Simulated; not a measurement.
# Se6, a composed functional: a self-consistent calculation at fixed positions

Program: an electronic-structure code (development build), plane waves with its own PAW datasets. The cell is strained, with displaced atoms. It was generated, and needn't be a real material.

## Input

Lengths are in Å, energies in eV and positions fractional. Keys for the starting density, mixing and convergence are left out.

```yaml
crystal:
  lattice:
    - [6.342684, 3.521835, -0.027592]
    - [-2.107896, 3.510867, -0.007455]
    - [-0.011606, -0.016624, 4.996453]
  atoms:
    - { symbol: Se, position: [0.028776, 0.242383, 0.664585] }
    - { symbol: Se, position: [0.501411, 0.726994, 0.653272] }
    - { symbol: Se, position: [0.379375, 0.380229, 0.988188] }
    - { symbol: Se, position: [0.878878, 0.870382, 0.002153] }
    - { symbol: Se, position: [0.118763, 0.880249, 0.345546] }
    - { symbol: Se, position: [0.638679, 0.387475, 0.326001] }
kpoints:
  mp_grid: { grid: [3, 5, 4], shift: [0.0, 0.0, 0.5] }
magnetization:
  spin_polarized: false
scf:
  occupations: { method: fermi_dirac }
  lower_state_search: "off"
hamiltonian:
  pseudopotentials: { kind: paw }
  xc: { exchange: { rpw86: 0.85, slater: 0.15 }, correlation: lda }
basis:
  ecutwfc: 420
```

## Result

- Free energy: -33102.5762 eV per cell, -5517.0960 eV per atom (its zero depends on the PAW datasets)
- Energy extrapolated to zero smearing: -33102.5748 eV per cell
- Valence electrons: 96
- k-points at the start of the run: 30
- Spin: not polarised

Electrons near each atom are the smooth valence density's integral over a sphere (radii in Å: Se 1.40). The spheres may overlap, only waves up to 11 Å⁻¹ are summed, and the values aren't ionic charges.

| Atom | Electrons |
|---|---|
| Se 1 | 15.02 |
| Se 2 | 15.01 |
| Se 3 | 14.96 |
| Se 4 | 14.94 |
| Se 5 | 15.05 |
| Se 6 | 14.95 |

Long-wave Fourier components of the smooth valence density, as its integral over the cell times exp(-iG·r), in electrons:

| h k l | d, Å | Re | Im |
|---|---|---|---|
| 1 0 0 | 7.251 | 1.05 | -1.20 |
| 0 0 1 | 4.996 | -1.47 | 0.37 |
| 1 0 -1 | 4.129 | -4.82 | 2.49 |
| 1 0 1 | 4.100 | 3.50 | 0.63 |
| 0 1 0 | 4.093 | -2.14 | 0.88 |
| 2 0 0 | 3.625 | 23.4 | -4.24 |
| 1 -1 0 | 3.617 | 29.3 | -1.00 |
| 1 1 0 | 3.514 | 24.2 | -1.67 |
| 0 1 -1 | 3.172 | -1.56 | -0.30 |
| 0 1 1 | 3.160 | 0.57 | -1.82 |
| 2 0 -1 | 2.945 | 5.60 | 15.9 |
| 1 -1 -1 | 2.930 | 54.7 | -4.45 |
| 1 -1 1 | 2.929 | -17.0 | 2.56 |
| 2 0 1 | 2.924 | -25.1 | 52.6 |

This state isn't known to be the ground state.
